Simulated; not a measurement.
# Hg2Cl2, a composed functional: a self-consistent calculation at fixed positions

Program: an electronic-structure code (development build), plane waves with its own PAW datasets. The cell matches entry 9008395 of the Crystallography Open Database, at 1.004 times its volume per atom.

## Input

Lengths are in Å, energies in eV and positions fractional. Keys for the starting density, mixing and convergence are left out.

```yaml
crystal:
  lattice:
    - [0.0, 4.484878, 0.0]
    - [4.484878, 0.0, 0.0]
    - [2.242439, 2.242439, -5.459246]
  atoms:
    - { symbol: Hg, position: [0.119, 0.119, 0.762] }
    - { symbol: Hg, position: [0.881, 0.881, 0.238] }
    - { symbol: Cl, position: [0.3356, 0.3356, 0.3288] }
    - { symbol: Cl, position: [0.6644, 0.6644, 0.6712] }
kpoints:
  mp_grid: { grid: [4, 4, 4], shift: [0.0, 0.0, 0.5] }
magnetization:
  spin_polarized: false
scf:
  occupations: { method: fermi_dirac, width: 0.0162 }
  lower_state_search: "off"
hamiltonian:
  pseudopotentials: { kind: paw }
  xc: { exchange: { rpbe: 0.56, rpw86: 0.44 }, correlation: pbe }
basis:
  ecutwfc: 420
```

## Result

- Free energy: -29893.6724 eV per cell, -7473.4181 eV per atom (its zero depends on the PAW datasets)
- Energy extrapolated to zero smearing: -29893.6724 eV per cell
- Valence electrons: 54
- k-points at the start of the run: 11
- Spin: not polarised

Electrons near each atom are the smooth valence density's integral over a sphere (radii in Å: Hg 1.40, Cl 1.28). The spheres may overlap, only waves up to 11 Å⁻¹ are summed, and the values aren't ionic charges.

| Atom | Electrons |
|---|---|
| Hg 1 | 18.57 |
| Hg 2 | 18.57 |
| Cl 3 | 6.24 |
| Cl 4 | 6.24 |

Long-wave Fourier components of the smooth valence density, as its integral over the cell times exp(-iG·r), in electrons:

| h k l | d, Å | Re | Im |
|---|---|---|---|
| 0 0 1 | 5.459 | -2.77 | 0.00 |
| 0 1 0 | 4.149 | 17.5 | 0.00 |
| 0 1 1 | 4.149 | 17.5 | 0.00 |
| 1 0 0 | 4.149 | 17.5 | 0.00 |
| 1 0 1 | 4.149 | 17.5 | 0.00 |
| 1 1 1 | 3.171 | 33.6 | 0.00 |
| 1 -1 0 | 3.171 | 33.6 | 0.00 |
| 0 1 2 | 2.826 | -8.18 | 0.00 |
| 0 1 -1 | 2.826 | -8.18 | 0.00 |
| 1 0 2 | 2.826 | -8.18 | 0.00 |
| 1 0 -1 | 2.826 | -8.18 | 0.00 |
| 1 1 0 | 2.742 | -1.08 | 0.00 |
| 1 1 2 | 2.742 | -1.08 | 0.00 |
| 1 -1 1 | 2.742 | -1.08 | 0.00 |

This state isn't known to be the ground state.
